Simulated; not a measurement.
# SiB2, a composed functional: a self-consistent calculation at fixed positions

Program: an electronic-structure code (development build), plane waves with its own PAW datasets. The cell is a known structure type with other elements put in, at an estimated volume. It was generated, and needn't be a real material.

## Input

Lengths are in Å, energies in eV and positions fractional. Keys for the starting density, mixing and convergence are left out.

```yaml
crystal:
  lattice:
    - [3.04786, 0.0, 0.0]
    - [-1.52393, 2.639526, 0.0]
    - [0.0, 0.0, 3.480587]
  atoms:
    - { symbol: Si, position: [0.0, 0.0, 0.0] }
    - { symbol: B, position: [0.3333, 0.6667, 0.5] }
    - { symbol: B, position: [0.6666, 0.3333, 0.5] }
kpoints:
  mp_grid: { grid: [7, 7, 5], shift: [0.0, 0.0, 0.5] }
magnetization:
  spin_polarized: false
scf:
  occupations: { method: fermi_dirac }
  lower_state_search: "off"
hamiltonian:
  pseudopotentials: { kind: paw }
  xc:
    exchange: { pbe: { weight: 1.0, kappa: 0.942, mu: 0.2048 } }
    correlation: pbesol
basis:
  ecutwfc: 420
```

## Result

- Free energy: -947.1129 eV per cell, -315.7043 eV per atom (its zero depends on the PAW datasets)
- Energy extrapolated to zero smearing: -947.0934 eV per cell
- Valence electrons: 10
- k-points at the start of the run: 48
- Spin: not polarised

Electrons near each atom are the smooth valence density's integral over a sphere (radii in Å: Si 1.40, B 1.15). The spheres may overlap, only waves up to 11 Å⁻¹ are summed, and the values aren't ionic charges.

| Atom | Electrons |
|---|---|
| Si 1 | 3.33 |
| B 2 | 3.24 |
| B 3 | 3.24 |

Long-wave Fourier components of the smooth valence density, as its integral over the cell times exp(-iG·r), in electrons:

| h k l | d, Å | Re | Im |
|---|---|---|---|
| 0 0 1 | 3.481 | -1.96 | 0.00 |
| 0 1 0 | 2.639 | -0.50 | 0.00 |
| 1 0 0 | 2.639 | -0.50 | 0.00 |
| 1 -1 0 | 2.639 | -0.50 | 0.00 |
| 0 1 1 | 2.103 | 0.75 | 0.00 |
| 0 1 -1 | 2.103 | 0.75 | 0.00 |
| 1 0 1 | 2.103 | 0.75 | 0.00 |
| 1 0 -1 | 2.103 | 0.75 | 0.00 |
| 1 -1 1 | 2.103 | 0.75 | 0.00 |
| 1 -1 -1 | 2.103 | 0.75 | 0.00 |
| 0 0 2 | 1.740 | 0.51 | 0.00 |
| 1 1 0 | 1.524 | -0.19 | 0.00 |
| 1 -2 0 | 1.524 | -0.19 | 0.00 |
| 2 -1 0 | 1.524 | -0.19 | 0.00 |

This state isn't known to be the ground state.
